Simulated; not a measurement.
# I6Hg2Pb2, a composed functional: a self-consistent calculation at fixed positions

Program: an electronic-structure code (development build), plane waves with its own PAW datasets. The cell is a known structure type with other elements put in, at an estimated volume. It was generated, and needn't be a real material.

## Input

Lengths are in Å, energies in eV and positions fractional. Keys for the starting density, mixing and convergence are left out.

```yaml
crystal:
  lattice:
    - [4.583108, 0.0, 0.0]
    - [2.291554, -7.375088, 0.0]
    - [0.0, 0.0, -11.749603]
  atoms:
    - { symbol: I, position: [0.9224, 0.1552, 0.75] }
    - { symbol: I, position: [0.0776, 0.8448, 0.25] }
    - { symbol: Hg, position: [0.2489, 0.5022, 0.75] }
    - { symbol: Hg, position: [0.7511, 0.4978, 0.25] }
    - { symbol: I, position: [0.6436, 0.7128, 0.9435] }
    - { symbol: I, position: [0.3564, 0.2872, 0.4435] }
    - { symbol: I, position: [0.3564, 0.2872, 0.0565] }
    - { symbol: I, position: [0.6436, 0.7128, 0.5565] }
    - { symbol: Pb, position: [0.0, 0.0, 0.0] }
    - { symbol: Pb, position: [0.0, 0.0, 0.5] }
kpoints:
  mp_grid: { grid: [4, 3, 2], shift: [0.5, 0.5, 0.5] }
magnetization:
  spin_polarized: false
scf:
  occupations: { method: fermi_dirac }
  lower_state_search: "off"
hamiltonian:
  pseudopotentials: { kind: paw }
  xc: { exchange: { slater: 0.83, rpbe: 0.17 }, correlation: pbe }
total_charge: -1
basis:
  ecutwfc: 420
```

## Result

- Free energy: -94141.6254 eV per cell, -9414.1625 eV per atom (its zero depends on the PAW datasets)
- Energy extrapolated to zero smearing: -94141.5314 eV per cell
- Valence electrons: 171
- k-points at the start of the run: 6
- Spin: not polarised

Electrons near each atom are the smooth valence density's integral over a sphere (radii in Å: I 1.40, Hg 1.40, Pb 1.40). The spheres may overlap, only waves up to 11 Å⁻¹ are summed, and the values aren't ionic charges.

| Atom | Electrons |
|---|---|
| I 1 | 15.05 |
| I 2 | 15.05 |
| Hg 3 | 18.43 |
| Hg 4 | 18.43 |
| I 5 | 15.04 |
| I 6 | 15.04 |
| I 7 | 15.04 |
| I 8 | 15.04 |
| Pb 9 | 11.87 |
| Pb 10 | 11.87 |

Long-wave Fourier components of the smooth valence density, as its integral over the cell times exp(-iG·r), in electrons:

| h k l | d, Å | Re | Im |
|---|---|---|---|
| 0 1 0 | 7.375 | -9.14 | 0.00 |
| 0 1 1 | 6.247 | 3.98 | 0.00 |
| 0 1 -1 | 6.247 | -3.98 | 0.00 |
| 0 0 2 | 5.875 | 2.92 | 0.00 |
| 0 1 2 | 4.595 | 28.4 | 0.00 |
| 0 1 -2 | 4.595 | 28.4 | 0.00 |
| 1 0 0 | 4.377 | 10.7 | 0.00 |
| 1 1 0 | 4.377 | 10.7 | 0.00 |
| 1 0 1 | 4.101 | 5.19 | 0.00 |
| 1 0 -1 | 4.101 | -5.19 | 0.00 |
| 1 1 1 | 4.101 | -5.19 | 0.00 |
| 1 1 -1 | 4.101 | 5.19 | 0.00 |
| 0 2 0 | 3.688 | -4.15 | 0.00 |
| 0 2 1 | 3.518 | 29.1 | 0.00 |

This state isn't known to be the ground state.
